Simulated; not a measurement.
# NdCu, r2SCAN: a self-consistent calculation at fixed positions

Program: an electronic-structure code (development build), plane waves with its own PAW datasets. The cell is a known structure type with other elements put in, at an estimated volume. It was generated, and needn't be a real material.

## Input

Lengths are in Å, energies in eV and positions fractional. Keys for the starting density, mixing and convergence are left out.

```yaml
crystal:
  lattice:
    - [0.0, 2.522906, 2.522906]
    - [2.522906, 0.0, 2.522906]
    - [2.522906, 2.522906, 0.0]
  atoms:
    - { symbol: Nd, position: [0.5, 0.5, 0.5] }
    - { symbol: Cu, position: [0.0, 0.0, 0.0] }
kpoints:
  mp_grid: { grid: [6, 6, 6], shift: [0.0, 0.0, 0.0] }
magnetization:
  spin_polarized: false
scf:
  occupations: { method: fermi_dirac }
  lower_state_search: standard
hamiltonian:
  pseudopotentials: { kind: paw }
  xc: r2scan
basis:
  ecutwfc: 500
```

## Result

- Free energy: -13971.5392 eV per cell, -6985.7696 eV per atom (its zero depends on the PAW datasets)
- Energy extrapolated to zero smearing: -13971.3906 eV per cell
- Valence electrons: 33
- k-points at the start of the run: 16
- Spin: not polarised

Electrons near each atom are the smooth valence density's integral over a sphere (radii in Å: Nd 1.40, Cu 1.40). The spheres may overlap, only waves up to 11 Å⁻¹ are summed, and the values aren't ionic charges.

| Atom | Electrons |
|---|---|
| Nd 1 | 12.16 |
| Cu 2 | 19.36 |

Long-wave Fourier components of the smooth valence density, as its integral over the cell times exp(-iG·r), in electrons:

| h k l | d, Å | Re | Im |
|---|---|---|---|
| 0 0 1 | 2.913 | 8.07 | 0.00 |
| 0 1 0 | 2.913 | 8.07 | 0.00 |
| 1 0 0 | 2.913 | 8.07 | 0.00 |
| 1 1 1 | 2.913 | 8.07 | 0.00 |
| 0 1 1 | 2.523 | 18.4 | 0.00 |
| 1 0 1 | 2.523 | 18.4 | 0.00 |
| 1 1 0 | 2.523 | 18.4 | 0.00 |
| 0 1 -1 | 1.784 | 12.4 | 0.00 |
| 1 0 -1 | 1.784 | 12.4 | 0.00 |
| 1 1 2 | 1.784 | 12.4 | 0.00 |
| 1 2 1 | 1.784 | 12.4 | 0.00 |
| 1 -1 0 | 1.784 | 12.4 | 0.00 |
| 2 1 1 | 1.784 | 12.4 | 0.00 |
| 0 1 2 | 1.521 | 7.61 | 0.00 |

This state isn't known to be the ground state.
